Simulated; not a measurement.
# Sc4Ce4Si4, PBE: a self-consistent calculation at fixed positions

Program: an electronic-structure code (development build), plane waves with its own PAW datasets. The cell is strained, with displaced atoms. It was generated, and needn't be a real material.

## Input

Lengths are in Å, energies in eV and positions fractional. Keys for the starting density, mixing and convergence are left out.

```yaml
crystal:
  lattice:
    - [-0.007327, 8.825318, -0.01417]
    - [4.409022, -0.003664, -0.007144]
    - [2.215802, 2.217513, -8.103154]
  atoms:
    - { symbol: Sc, position: [0.261261, 0.987063, 0.015913] }
    - { symbol: Sc, position: [0.755431, 0.993682, 0.017203] }
    - { symbol: Sc, position: [0.011732, 0.494429, 0.018023] }
    - { symbol: Sc, position: [0.510909, 0.493767, 0.989231] }
    - { symbol: Ce, position: [0.171764, 0.322101, 0.328967] }
    - { symbol: Ce, position: [0.656789, 0.347149, 0.343573] }
    - { symbol: Ce, position: [0.346761, 0.724778, 0.639828] }
    - { symbol: Ce, position: [0.846818, 0.681804, 0.659172] }
    - { symbol: Si, position: [0.06198, 0.151686, 0.733283] }
    - { symbol: Si, position: [0.549081, 0.145353, 0.773109] }
    - { symbol: Si, position: [0.429464, 0.902659, 0.224597] }
    - { symbol: Si, position: [0.922949, 0.864085, 0.224919] }
kpoints:
  mp_grid: { grid: [2, 4, 3], shift: [0.0, 0.0, 0.5] }
magnetization:
  spin_polarized: false
scf:
  occupations: { method: fermi_dirac }
  lower_state_search: "off"
hamiltonian:
  pseudopotentials: { kind: paw }
  xc: pbe
basis:
  ecutwfc: 420
```

## Result

- Free energy: -37394.2070 eV per cell, -3116.1839 eV per atom (its zero depends on the PAW datasets)
- Energy extrapolated to zero smearing: -37393.5493 eV per cell
- Valence electrons: 108
- k-points at the start of the run: 14
- Spin: not polarised

Electrons near each atom are the smooth valence density's integral over a sphere (radii in Å: Sc 1.40, Ce 1.40, Si 1.40). The spheres may overlap, only waves up to 11 Å⁻¹ are summed, and the values aren't ionic charges.

| Atom | Electrons |
|---|---|
| Sc 1 | 9.60 |
| Sc 2 | 9.55 |
| Sc 3 | 9.52 |
| Sc 4 | 9.57 |
| Ce 5 | 9.29 |
| Ce 6 | 9.27 |
| Ce 7 | 9.24 |
| Ce 8 | 9.25 |
| Si 9 | 3.13 |
| Si 10 | 3.24 |
| Si 11 | 3.32 |
| Si 12 | 3.32 |

Long-wave Fourier components of the smooth valence density, as its integral over the cell times exp(-iG·r), in electrons:

| h k l | d, Å | Re | Im |
|---|---|---|---|
| 1 0 0 | 8.508 | -1.38 | -0.70 |
| 0 0 1 | 8.096 | 18.3 | -3.55 |
| 1 0 1 | 6.843 | -0.90 | -0.25 |
| 1 0 -1 | 5.213 | 1.05 | 1.42 |
| 2 0 1 | 4.261 | -8.31 | 2.56 |
| 0 1 1 | 4.258 | -8.31 | -0.05 |
| 2 0 0 | 4.254 | -5.83 | 1.07 |
| 0 1 0 | 4.251 | -5.53 | 1.00 |
| 1 0 2 | 4.103 | -2.67 | -4.51 |
| 0 0 2 | 4.048 | 12.1 | -6.11 |
| 1 -1 0 | 3.917 | -0.61 | -2.33 |
| 1 1 1 | 3.915 | 0.31 | 3.13 |
| 1 -1 -1 | 3.709 | -0.98 | 1.21 |
| 1 1 0 | 3.697 | -1.20 | -1.74 |

This state isn't known to be the ground state.
